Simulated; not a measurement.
# S6P2Hg2, HSE06: a self-consistent calculation at fixed positions

Program: an electronic-structure code (development build), plane waves with its own PAW datasets. The cell matches entry 1537461 of the Crystallography Open Database, at 0.983 times its volume per atom.

## Input

Lengths are in Å, energies in eV and positions fractional. Keys for the starting density, mixing and convergence are left out.

```yaml
crystal:
  lattice:
    - [6.216207, 0.0, 0.0]
    - [-3.032747, 5.43759, 0.0]
    - [-1.916067, -1.946234, 6.537656]
  atoms:
    - { symbol: S, position: [0.0761, 0.3345, 0.1901] }
    - { symbol: S, position: [0.9239, 0.6655, 0.8099] }
    - { symbol: S, position: [0.2883, 0.2543, 0.7368] }
    - { symbol: S, position: [0.7117, 0.7457, 0.2632] }
    - { symbol: S, position: [0.5024, 0.1401, 0.2804] }
    - { symbol: S, position: [0.4976, 0.8599, 0.7196] }
    - { symbol: P, position: [0.4546, 0.4375, 0.3312] }
    - { symbol: P, position: [0.5454, 0.5625, 0.6688] }
    - { symbol: Hg, position: [0.8822, 0.2511, 0.661] }
    - { symbol: Hg, position: [0.1178, 0.7489, 0.339] }
kpoints:
  mp_grid: { grid: [2, 2, 2], shift: [0, 0, 0] }
magnetization:
  spin_polarized: false
scf:
  occupations: { method: fermi_dirac, width: 0.0209 }
hamiltonian:
  pseudopotentials: { kind: paw }
  xc: hse06
basis:
  ecutwfc: 420
```

## Result

The hybrid ran on the mesh above. Its free energy and density were then corrected to a 4×4×3 mesh, by adding the change that a PBE run showed between the two meshes.

- Free energy: -34563.3222 eV per cell, -3456.3322 eV per atom (its zero depends on the PAW datasets)
- Valence electrons: 86
- k-points at the start of the run: 8
- Spin: not polarised

Electrons near each atom are the smooth valence density's integral over a sphere (radii in Å: S 1.32, P 1.39, Hg 1.40). The spheres may overlap, only waves up to 11 Å⁻¹ are summed, and the values aren't ionic charges.

| Atom | Electrons |
|---|---|
| S 1 | 5.45 |
| S 2 | 5.45 |
| S 3 | 5.49 |
| S 4 | 5.49 |
| S 5 | 5.45 |
| S 6 | 5.45 |
| P 7 | 5.53 |
| P 8 | 5.53 |
| Hg 9 | 18.56 |
| Hg 10 | 18.56 |

Long-wave Fourier components of the smooth valence density, as the integral over the cell of the density times exp(-iG·r), in electrons:

| h k l | d, Å | Re | Im |
|---|---|---|---|
| 0 0 1 | 6.538 | -21.7 | 0.00 |
| 1 -1 0 | 5.337 | -13.4 | 0.00 |
| 0 1 0 | 5.212 | -5.62 | 0.00 |
| 1 0 0 | 5.039 | 15.0 | 0.00 |
| 1 0 -1 | 4.988 | 10.4 | 0.00 |
| 0 1 -1 | 4.796 | -20.3 | 0.00 |
| 1 -1 -1 | 4.357 | 25.5 | 0.00 |
| 1 -1 1 | 3.942 | -7.70 | 0.00 |
| 0 1 1 | 3.605 | 18.7 | 0.00 |
| 1 0 1 | 3.422 | -18.8 | 0.00 |
| 1 0 -2 | 3.375 | -18.1 | 0.00 |
| 0 0 2 | 3.269 | -29.1 | 0.00 |
| 0 1 -2 | 3.212 | 25.9 | 0.00 |
| 1 1 -1 | 3.141 | -29.6 | 0.00 |

This state isn't known to be the ground state.
